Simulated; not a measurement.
# P2Tl2O8N2CBr2Sr2, PBE: a self-consistent calculation at fixed positions

Program: an electronic-structure code (development build), plane waves with its own PAW datasets. The cell is a stack of two films. It was generated, and needn't be a real material.

## Input

Lengths are in Å, energies in eV and positions fractional. Keys for the starting density, mixing and convergence are left out.

```yaml
crystal:
  lattice:
    - [5.074142, -0.046721, -0.048084]
    - [0.394164, 7.220849, -0.009885]
    - [-0.085773, -0.006972, 9.13807]
  atoms:
    - { symbol: P, position: [0.421292, 0.992011, 0.388385] }
    - { symbol: P, position: [0.453389, 0.500334, 0.065322] }
    - { symbol: Tl, position: [0.921063, 0.27183, 0.229674] }
    - { symbol: Tl, position: [0.917619, 0.745881, 0.237254] }
    - { symbol: O, position: [0.791005, 0.993328, 0.091016] }
    - { symbol: O, position: [0.071736, 0.497459, 0.360815] }
    - { symbol: O, position: [0.703944, 0.48529, 0.111419] }
    - { symbol: O, position: [0.12491, 0.009664, 0.328926] }
    - { symbol: O, position: [0.614926, 0.160138, 0.34062] }
    - { symbol: O, position: [0.268705, 0.675999, 0.100825] }
    - { symbol: O, position: [0.255332, 0.30875, 0.122247] }
    - { symbol: O, position: [0.574126, 0.806116, 0.332231] }
    - { symbol: "N", position: [0.972152, 0.658386, 0.653123] }
    - { symbol: "N", position: [0.603992, 0.553923, 0.540531] }
    - { symbol: C, position: [0.786066, 0.617672, 0.596153] }
    - { symbol: Br, position: [0.401475, 0.959285, 0.776785] }
    - { symbol: Br, position: [0.810394, 0.288622, 0.896306] }
    - { symbol: Sr, position: [0.323538, 0.402741, 0.752403] }
    - { symbol: Sr, position: [0.976348, 0.866524, 0.905134] }
kpoints:
  mp_grid: { grid: [4, 3, 2], shift: [0.0, 0.5, 0.0] }
magnetization:
  spin_polarized: false
scf:
  occupations: { method: fermi_dirac }
  lower_state_search: "off"
hamiltonian:
  pseudopotentials: { kind: paw }
  xc: pbe
basis:
  ecutwfc: 420
```

## Result

- Free energy: -42604.2921 eV per cell, -2242.3312 eV per atom (its zero depends on the PAW datasets)
- Energy extrapolated to zero smearing: -42604.1034 eV per cell
- Valence electrons: 132
- k-points at the start of the run: 14
- Spin: not polarised

Electrons near each atom are the smooth valence density's integral over a sphere (radii in Å: P 1.39, Tl 1.40, O 0.95, N 1.02, C 1.06, Br 1.40, Sr 1.40). The spheres may overlap, only waves up to 11 Å⁻¹ are summed, and the values aren't ionic charges.

| Atom | Electrons |
|---|---|
| P 1 | 7.02 |
| P 2 | 8.35 |
| Tl 3 | 11.52 |
| Tl 4 | 11.42 |
| O 5 | 5.53 |
| O 6 | 5.45 |
| O 7 | 6.17 |
| O 8 | 5.78 |
| O 9 | 5.73 |
| O 10 | 5.80 |
| O 11 | 5.65 |
| O 12 | 5.81 |
| N 13 | 5.47 |
| N 14 | 5.30 |
| C 15 | 5.92 |
| Br 16 | 6.17 |
| Br 17 | 6.21 |
| Sr 18 | 8.02 |
| Sr 19 | 8.28 |

Long-wave Fourier components of the smooth valence density, as its integral over the cell times exp(-iG·r), in electrons:

| h k l | d, Å | Re | Im |
|---|---|---|---|
| 0 0 1 | 9.137 | 12.0 | -31.0 |
| 0 1 0 | 7.224 | -7.89 | 4.92 |
| 0 1 -1 | 5.672 | 3.28 | -1.48 |
| 0 1 1 | 5.662 | -1.12 | -9.24 |
| 1 0 0 | 5.069 | 13.4 | 9.59 |
| 0 0 2 | 4.568 | -23.9 | -0.76 |
| 1 0 -1 | 4.468 | -2.91 | 11.2 |
| 1 0 1 | 4.397 | 15.9 | -11.2 |
| 1 1 0 | 4.240 | -1.71 | 6.40 |
| 1 -1 0 | 4.064 | 2.41 | -3.42 |
| 1 1 -1 | 3.871 | 19.6 | 7.50 |
| 0 1 -2 | 3.864 | -8.16 | -17.4 |
| 0 1 2 | 3.858 | -0.42 | 25.5 |
| 1 1 1 | 3.822 | 11.0 | 9.70 |

This state isn't known to be the ground state.
